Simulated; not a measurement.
# Al2Pr2Cs2Se6, PBE: a self-consistent calculation at fixed positions

Program: an electronic-structure code (development build), plane waves with its own PAW datasets. The cell is a known structure type with other elements put in, then strained and with its atoms displaced. It was generated, and needn't be a real material.

## Input

Lengths are in Å, energies in eV and positions fractional. Keys for the starting density, mixing and convergence are left out.

```yaml
crystal:
  lattice:
    - [4.208656, 0.006137, 0.004581]
    - [2.093195, -7.644159, 0.018627]
    - [-0.011873, 0.02334, -10.930634]
  atoms:
    - { symbol: Al, position: [0.44455, 0.092958, 0.743929] }
    - { symbol: Al, position: [0.532835, 0.887425, 0.25321] }
    - { symbol: Pr, position: [0.976942, 0.00653, 0.991439] }
    - { symbol: Pr, position: [0.001629, 0.99845, 0.499984] }
    - { symbol: Cs, position: [0.744841, 0.529134, 0.75211] }
    - { symbol: Cs, position: [0.26925, 0.48527, 0.247607] }
    - { symbol: Se, position: [0.383455, 0.246243, 0.945552] }
    - { symbol: Se, position: [0.621265, 0.755329, 0.443909] }
    - { symbol: Se, position: [0.63346, 0.744794, 0.052163] }
    - { symbol: Se, position: [0.349192, 0.244072, 0.550177] }
    - { symbol: Se, position: [0.057352, 0.872017, 0.757179] }
    - { symbol: Se, position: [0.937852, 0.118767, 0.248295] }
kpoints:
  mp_grid: { grid: [5, 3, 2], shift: [0.0, 0.0, 0.5] }
magnetization:
  spin_polarized: false
scf:
  occupations: { method: fermi_dirac }
  lower_state_search: "off"
hamiltonian:
  pseudopotentials: { kind: paw }
  xc: pbe
basis:
  ecutwfc: 420
```

## Result

- Free energy: -59113.2837 eV per cell, -4926.1070 eV per atom (its zero depends on the PAW datasets)
- Energy extrapolated to zero smearing: -59112.7449 eV per cell
- Valence electrons: 146
- k-points at the start of the run: 15
- Spin: not polarised

Electrons near each atom are the smooth valence density's integral over a sphere (radii in Å: Al 1.40, Pr 1.40, Cs 1.40, Se 1.40). The spheres may overlap, only waves up to 11 Å⁻¹ are summed, and the values aren't ionic charges.

| Atom | Electrons |
|---|---|
| Al 1 | 2.06 |
| Al 2 | 2.09 |
| Pr 3 | 10.53 |
| Pr 4 | 10.52 |
| Cs 5 | 6.72 |
| Cs 6 | 6.71 |
| Se 7 | 15.13 |
| Se 8 | 15.18 |
| Se 9 | 15.08 |
| Se 10 | 15.13 |
| Se 11 | 15.12 |
| Se 12 | 15.06 |

Long-wave Fourier components of the smooth valence density, as its integral over the cell times exp(-iG·r), in electrons:

| h k l | d, Å | Re | Im |
|---|---|---|---|
| 0 0 1 | 10.931 | 0.93 | 0.30 |
| 0 1 0 | 7.647 | 33.7 | 1.15 |
| 0 1 -1 | 6.279 | -0.23 | -0.35 |
| 0 1 1 | 6.253 | -1.47 | 0.60 |
| 0 0 2 | 5.465 | 19.8 | 3.07 |
| 0 1 -2 | 4.455 | 8.07 | -3.75 |
| 0 1 2 | 4.438 | 5.84 | 0.23 |
| 1 0 0 | 4.061 | 1.73 | 0.71 |
| 1 1 0 | 4.055 | -1.28 | 0.17 |
| 0 2 0 | 3.824 | -25.3 | -2.62 |
| 1 0 -1 | 3.808 | -13.4 | 2.13 |
| 1 1 -1 | 3.806 | 15.0 | 4.05 |
| 1 0 1 | 3.805 | 12.1 | 4.87 |
| 1 1 1 | 3.798 | -10.4 | 1.98 |

This state isn't known to be the ground state.
